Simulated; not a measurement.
# Ho4Bi4, PBE: a self-consistent calculation at fixed positions

Program: an electronic-structure code (development build), plane waves with its own PAW datasets. The cell is strained, with displaced atoms. It was generated, and needn't be a real material.

## Input

Lengths are in Å, energies in eV and positions fractional. Keys for the starting density, mixing and convergence are left out.

```yaml
crystal:
  lattice:
    - [-3.246318, 3.11597, 6.117571]
    - [3.184951, -3.156217, 6.107012]
    - [3.257802, 3.178261, -0.025403]
  atoms:
    - { symbol: Ho, position: [0.966907, 0.035011, 0.966999] }
    - { symbol: Ho, position: [0.96601, 0.509255, 0.558694] }
    - { symbol: Ho, position: [0.490179, 0.035292, 0.458748] }
    - { symbol: Ho, position: [0.465873, 0.490497, 0.989896] }
    - { symbol: Bi, position: [0.234638, 0.287949, 0.04681] }
    - { symbol: Bi, position: [0.228928, 0.764743, 0.4023] }
    - { symbol: Bi, position: [0.725644, 0.287027, 0.503559] }
    - { symbol: Bi, position: [0.747411, 0.745114, 0.996098] }
kpoints:
  mp_grid: { grid: [3, 3, 4], shift: [0.0, 0.0, 0.0] }
magnetization:
  spin_polarized: false
scf:
  occupations: { method: fermi_dirac }
  lower_state_search: "off"
hamiltonian:
  pseudopotentials: { kind: paw }
  xc: pbe
basis:
  ecutwfc: 420
```

## Result

- Free energy: -94858.8247 eV per cell, -11857.3531 eV per atom (its zero depends on the PAW datasets)
- Energy extrapolated to zero smearing: -94857.4627 eV per cell
- Valence electrons: 144
- k-points at the start of the run: 19
- Spin: not polarised

Electrons near each atom are the smooth valence density's integral over a sphere (radii in Å: Ho 1.40, Bi 1.40). The spheres may overlap, only waves up to 11 Å⁻¹ are summed, and the values aren't ionic charges.

| Atom | Electrons |
|---|---|
| Ho 1 | 18.91 |
| Ho 2 | 19.00 |
| Ho 3 | 18.91 |
| Ho 4 | 19.04 |
| Bi 5 | 13.15 |
| Bi 6 | 12.97 |
| Bi 7 | 13.15 |
| Bi 8 | 13.02 |

Long-wave Fourier components of the smooth valence density, as its integral over the cell times exp(-iG·r), in electrons:

| h k l | d, Å | Re | Im |
|---|---|---|---|
| 1 0 0 | 7.245 | 0.41 | 2.79 |
| 0 1 0 | 7.230 | -6.28 | -7.74 |
| 1 1 0 | 6.112 | -0.14 | 5.56 |
| 0 0 1 | 4.550 | 2.87 | -2.88 |
| 1 -1 0 | 4.490 | 0.08 | -2.82 |
| 1 0 -1 | 3.900 | 12.9 | -14.5 |
| 0 1 1 | 3.874 | 0.58 | -6.88 |
| 0 1 -1 | 3.828 | -4.26 | 7.83 |
| 1 0 1 | 3.807 | -9.21 | 6.94 |
| 2 1 0 | 3.714 | 4.46 | -11.2 |
| 1 2 0 | 3.708 | 3.40 | -1.56 |
| 1 1 -1 | 3.670 | 20.2 | 5.43 |
| 1 1 1 | 3.630 | 24.0 | 4.81 |
| 2 0 0 | 3.623 | 19.5 | 13.2 |

This state isn't known to be the ground state.
